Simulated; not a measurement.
# Ca2H4Sn2Ni2Co2, r2SCAN: a self-consistent calculation at fixed positions

Program: an electronic-structure code (development build), plane waves with its own PAW datasets. The cell is a stack of two films. It was generated, and needn't be a real material.

## Input

Lengths are in Å, energies in eV and positions fractional. Keys for the starting density, mixing and convergence are left out.

```yaml
crystal:
  lattice:
    - [4.51744, -0.074635, -0.119902]
    - [0.065458, -3.761496, -0.054237]
    - [-0.241738, 0.124679, 9.092296]
  atoms:
    - { symbol: Ca, position: [0.769093, 0.262912, 0.057553] }
    - { symbol: Ca, position: [0.26401, 0.780085, 0.276497] }
    - { symbol: H, position: [0.290539, 0.343438, 0.178846] }
    - { symbol: H, position: [0.780479, 0.76637, 0.388945] }
    - { symbol: H, position: [0.792459, 0.767674, 0.159178] }
    - { symbol: H, position: [0.297703, 0.294378, 0.38569] }
    - { symbol: Sn, position: [0.437391, 0.660975, 0.865917] }
    - { symbol: Sn, position: [0.916594, 0.637826, 0.534778] }
    - { symbol: Ni, position: [0.894427, 0.647853, 0.864868] }
    - { symbol: Ni, position: [0.403042, 0.666302, 0.555347] }
    - { symbol: Co, position: [0.184497, 0.156248, 0.687338] }
    - { symbol: Co, position: [0.631755, 0.142223, 0.694881] }
kpoints:
  mp_grid: { grid: [4, 5, 2], shift: [0.0, 0.0, 0.0] }
magnetization:
  spin_polarized: false
scf:
  occupations: { method: gaussian, width: 0.016 }
  lower_state_search: "off"
hamiltonian:
  pseudopotentials: { kind: paw }
  xc: r2scan
basis:
  ecutwfc: 500
```

## Result

- Free energy: -37732.5331 eV per cell, -3144.3778 eV per atom (its zero depends on the PAW datasets)
- Energy extrapolated to zero smearing: -37732.5327 eV per cell
- Valence electrons: 122
- k-points at the start of the run: 22
- Spin: not polarised

Electrons near each atom are the smooth valence density's integral over a sphere (radii in Å: Ca 1.40, H 0.66, Sn 1.40, Ni 1.38, Co 1.39). The spheres may overlap, only waves up to 11 Å⁻¹ are summed, and the values aren't ionic charges.

| Atom | Electrons |
|---|---|
| Ca 1 | 8.72 |
| Ca 2 | 8.71 |
| H 3 | 0.70 |
| H 4 | 0.78 |
| H 5 | 0.70 |
| H 6 | 0.64 |
| Sn 7 | 12.94 |
| Sn 8 | 12.94 |
| Ni 9 | 18.20 |
| Ni 10 | 18.25 |
| Co 11 | 17.21 |
| Co 12 | 17.25 |

Long-wave Fourier components of the smooth valence density, as its integral over the cell times exp(-iG·r), in electrons:

| h k l | d, Å | Re | Im |
|---|---|---|---|
| 0 0 1 | 9.080 | -14.2 | 46.9 |
| 0 0 2 | 4.540 | -5.18 | -10.5 |
| 1 0 0 | 4.511 | -5.06 | -0.80 |
| 1 0 -1 | 4.127 | 11.9 | 20.1 |
| 1 0 1 | 3.958 | 2.58 | 12.5 |
| 0 1 0 | 3.759 | -11.3 | 18.2 |
| 0 1 -1 | 3.506 | -6.84 | -5.05 |
| 0 1 1 | 3.441 | 1.01 | -4.11 |
| 1 0 -2 | 3.287 | 6.73 | 0.01 |
| 1 0 2 | 3.119 | -3.62 | 16.5 |
| 0 0 3 | 3.027 | -4.31 | 17.0 |
| 1 1 0 | 2.936 | 1.48 | -3.36 |
| 0 1 -2 | 2.934 | 5.73 | 33.0 |
| 0 1 2 | 2.858 | -45.8 | 3.20 |

This state isn't known to be the ground state.
